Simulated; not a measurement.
# Pt4Si4Sb2, r2SCAN: a self-consistent calculation at fixed positions

Program: an electronic-structure code (development build), plane waves with its own PAW datasets. The cell is a known structure type with other elements put in, at an estimated volume. It was generated, and needn't be a real material.

## Input

Lengths are in Å, energies in eV and positions fractional. Keys for the starting density, mixing and convergence are left out.

```yaml
crystal:
  lattice:
    - [4.222899, 0.0, 0.0]
    - [0.0, 4.222899, 0.0]
    - [0.0, 0.0, 9.906601]
  atoms:
    - { symbol: Pt, position: [0.0, 0.0, 0.0] }
    - { symbol: Pt, position: [0.5, 0.5, 0.0] }
    - { symbol: Si, position: [0.0, 0.0, 0.5] }
    - { symbol: Si, position: [0.5, 0.5, 0.5] }
    - { symbol: Pt, position: [0.0, 0.5, 0.376] }
    - { symbol: Pt, position: [0.5, 0.0, 0.624] }
    - { symbol: Si, position: [0.0, 0.5, 0.131] }
    - { symbol: Si, position: [0.5, 0.0, 0.869] }
    - { symbol: Sb, position: [0.0, 0.5, 0.744] }
    - { symbol: Sb, position: [0.5, 0.0, 0.256] }
kpoints:
  mp_grid: { grid: [4, 4, 2], shift: [0.5, 0.5, 0.0] }
magnetization:
  spin_polarized: false
scf:
  occupations: { method: cold, width: 0.1038 }
  lower_state_search: "off"
hamiltonian:
  pseudopotentials: { kind: paw }
  xc: r2scan
basis:
  ecutwfc: 500
```

## Result

- Free energy: -65703.4795 eV per cell, -6570.3480 eV per atom (its zero depends on the PAW datasets)
- Energy extrapolated to zero smearing: -65703.4810 eV per cell
- Valence electrons: 118
- k-points at the start of the run: 6
- Spin: not polarised

Electrons near each atom are the smooth valence density's integral over a sphere (radii in Å: Pt 1.40, Si 1.40, Sb 1.40). The spheres may overlap, only waves up to 11 Å⁻¹ are summed, and the values aren't ionic charges.

| Atom | Electrons |
|---|---|
| Pt 1 | 17.16 |
| Pt 2 | 17.16 |
| Si 3 | 3.64 |
| Si 4 | 3.64 |
| Pt 5 | 17.35 |
| Pt 6 | 17.35 |
| Si 7 | 3.68 |
| Si 8 | 3.68 |
| Sb 9 | 12.84 |
| Sb 10 | 12.84 |

Long-wave Fourier components of the smooth valence density, as its integral over the cell times exp(-iG·r), in electrons:

| h k l | d, Å | Re | Im |
|---|---|---|---|
| 0 0 1 | 9.907 | 6.56 | 0.00 |
| 0 0 2 | 4.953 | 10.7 | 0.00 |
| 0 1 1 | 3.885 | 0.00 | 0.16 |
| 0 1 -1 | 3.885 | 0.00 | -0.16 |
| 1 0 1 | 3.885 | 0.00 | -0.16 |
| 1 0 -1 | 3.885 | 0.00 | 0.16 |
| 0 0 3 | 3.302 | 37.3 | 0.00 |
| 0 1 2 | 3.214 | 0.00 | -19.2 |
| 0 1 -2 | 3.214 | 0.00 | 19.2 |
| 1 0 2 | 3.214 | 0.00 | 19.2 |
| 1 0 -2 | 3.214 | 0.00 | -19.2 |
| 1 1 0 | 2.986 | -17.4 | 0.00 |
| 1 -1 0 | 2.986 | -17.4 | 0.00 |
| 1 1 1 | 2.859 | 33.2 | 0.00 |

This state isn't known to be the ground state.
